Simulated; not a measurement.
# Se2Br7Rb3, r2SCAN: a self-consistent calculation at fixed positions

Program: an electronic-structure code (development build), plane waves with its own PAW datasets. The cell is a known structure type with other elements put in, at an estimated volume. It was generated, and needn't be a real material.

## Input

Lengths are in Å, energies in eV and positions fractional. Keys for the starting density, mixing and convergence are left out.

```yaml
crystal:
  lattice:
    - [0.0, 5.372029, 0.0]
    - [5.372029, 0.0, 0.0]
    - [2.686014, 2.686014, -13.800065]
  atoms:
    - { symbol: Se, position: [0.4, 0.4, 0.2] }
    - { symbol: Se, position: [0.6, 0.6, 0.8] }
    - { symbol: Br, position: [0.6, 0.1, 0.8] }
    - { symbol: Br, position: [0.1, 0.6, 0.8] }
    - { symbol: Br, position: [0.4, 0.9, 0.2] }
    - { symbol: Br, position: [0.9, 0.4, 0.2] }
    - { symbol: Br, position: [0.295, 0.295, 0.41] }
    - { symbol: Br, position: [0.705, 0.705, 0.59] }
    - { symbol: Br, position: [0.5, 0.5, 0.0] }
    - { symbol: Rb, position: [0.0, 0.0, 0.0] }
    - { symbol: Rb, position: [0.18, 0.18, 0.64] }
    - { symbol: Rb, position: [0.82, 0.82, 0.36] }
kpoints:
  mp_grid: { grid: [4, 4, 2], shift: [0.0, 0.0, 0.0] }
magnetization:
  spin_polarized: false
scf:
  occupations: { method: fermi_dirac }
  lower_state_search: "off"
hamiltonian:
  pseudopotentials: { kind: paw }
  xc: r2scan
basis:
  ecutwfc: 500
```

## Result

- Free energy: -40352.2449 eV per cell, -3362.6871 eV per atom (its zero depends on the PAW datasets)
- Energy extrapolated to zero smearing: -40352.2286 eV per cell
- Valence electrons: 108
- k-points at the start of the run: 14
- Spin: not polarised

Electrons near each atom are the smooth valence density's integral over a sphere (radii in Å: Se 1.40, Br 1.40, Rb 1.40). The spheres may overlap, only waves up to 11 Å⁻¹ are summed, and the values aren't ionic charges.

| Atom | Electrons |
|---|---|
| Se 1 | 14.74 |
| Se 2 | 14.74 |
| Br 3 | 6.06 |
| Br 4 | 6.06 |
| Br 5 | 6.06 |
| Br 6 | 6.06 |
| Br 7 | 6.09 |
| Br 8 | 6.09 |
| Br 9 | 6.04 |
| Rb 10 | 7.43 |
| Rb 11 | 7.47 |
| Rb 12 | 7.47 |

Long-wave Fourier components of the smooth valence density, as its integral over the cell times exp(-iG·r), in electrons:

| h k l | d, Å | Re | Im |
|---|---|---|---|
| 0 0 1 | 13.800 | 10.8 | 0.00 |
| 0 0 2 | 6.900 | -26.9 | 0.00 |
| 0 1 0 | 5.273 | -18.3 | 0.00 |
| 0 1 1 | 5.273 | -18.3 | 0.00 |
| 1 0 0 | 5.273 | -18.3 | 0.00 |
| 1 0 1 | 5.273 | -18.3 | 0.00 |
| 0 1 -1 | 4.639 | 4.89 | 0.00 |
| 1 0 -1 | 4.639 | 4.89 | 0.00 |
| 0 1 2 | 4.639 | 4.89 | 0.00 |
| 1 0 2 | 4.639 | 4.89 | 0.00 |
| 0 0 3 | 4.600 | -13.8 | 0.00 |
| 0 1 3 | 3.850 | 26.2 | 0.00 |
| 0 1 -2 | 3.850 | 26.2 | 0.00 |
| 1 0 3 | 3.850 | 26.2 | 0.00 |

This state isn't known to be the ground state.
